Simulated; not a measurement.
# Bi2Ag2Cs4, r2SCAN: a self-consistent calculation at fixed positions

Program: an electronic-structure code (development build), plane waves with its own PAW datasets. The cell is a known structure type with other elements put in, at an estimated volume. It was generated, and needn't be a real material.

## Input

Lengths are in Å, energies in eV and positions fractional. Keys for the starting density, mixing and convergence are left out.

```yaml
crystal:
  lattice:
    - [5.584829, 4.4319, 0.0]
    - [5.584829, -4.4319, 0.0]
    - [0.0, 0.0, -6.695449]
  atoms:
    - { symbol: Bi, position: [0.2302, 0.7698, 0.75] }
    - { symbol: Bi, position: [0.7698, 0.2302, 0.25] }
    - { symbol: Ag, position: [0.496, 0.496, 0.0] }
    - { symbol: Ag, position: [0.504, 0.504, 0.5] }
    - { symbol: Cs, position: [0.678, 0.976, 0.737] }
    - { symbol: Cs, position: [0.322, 0.024, 0.237] }
    - { symbol: Cs, position: [0.976, 0.678, 0.263] }
    - { symbol: Cs, position: [0.024, 0.322, 0.763] }
kpoints:
  mp_grid: { grid: [3, 3, 3], shift: [0.0, 0.0, 0.0] }
magnetization:
  spin_polarized: false
scf:
  occupations: { method: fermi_dirac }
  lower_state_search: "off"
hamiltonian:
  pseudopotentials: { kind: paw }
  xc: r2scan
basis:
  ecutwfc: 500
```

## Result

- Free energy: -62776.7954 eV per cell, -7847.0994 eV per atom (its zero depends on the PAW datasets)
- Energy extrapolated to zero smearing: -62776.7948 eV per cell
- Valence electrons: 104
- k-points at the start of the run: 8
- Spin: not polarised

Electrons near each atom are the smooth valence density's integral over a sphere (radii in Å: Bi 1.40, Ag 1.40, Cs 1.40). The spheres may overlap, only waves up to 11 Å⁻¹ are summed, and the values aren't ionic charges.

| Atom | Electrons |
|---|---|
| Bi 1 | 12.94 |
| Bi 2 | 12.94 |
| Ag 3 | 17.96 |
| Ag 4 | 17.96 |
| Cs 5 | 6.69 |
| Cs 6 | 6.69 |
| Cs 7 | 6.69 |
| Cs 8 | 6.69 |

Long-wave Fourier components of the smooth valence density, as its integral over the cell times exp(-iG·r), in electrons:

| h k l | d, Å | Re | Im |
|---|---|---|---|
| 0 1 0 | 6.943 | -23.9 | 0.00 |
| 1 0 0 | 6.943 | -23.9 | 0.00 |
| 1 1 0 | 5.585 | 44.2 | 0.00 |
| 0 1 1 | 4.820 | -14.7 | -1.77 |
| 0 1 -1 | 4.820 | 14.7 | -1.77 |
| 1 0 1 | 4.820 | 14.7 | -1.77 |
| 1 0 -1 | 4.820 | -14.7 | -1.77 |
| 1 -1 0 | 4.432 | 3.35 | 0.00 |
| 1 1 1 | 4.289 | 0.00 | 0.19 |
| 1 1 -1 | 4.289 | 0.00 | 0.19 |
| 1 -1 1 | 3.696 | -11.2 | 0.00 |
| 1 -1 -1 | 3.696 | 11.2 | 0.00 |
| 0 2 0 | 3.472 | 12.7 | 0.00 |
| 2 0 0 | 3.472 | 12.7 | 0.00 |

This state isn't known to be the ground state.
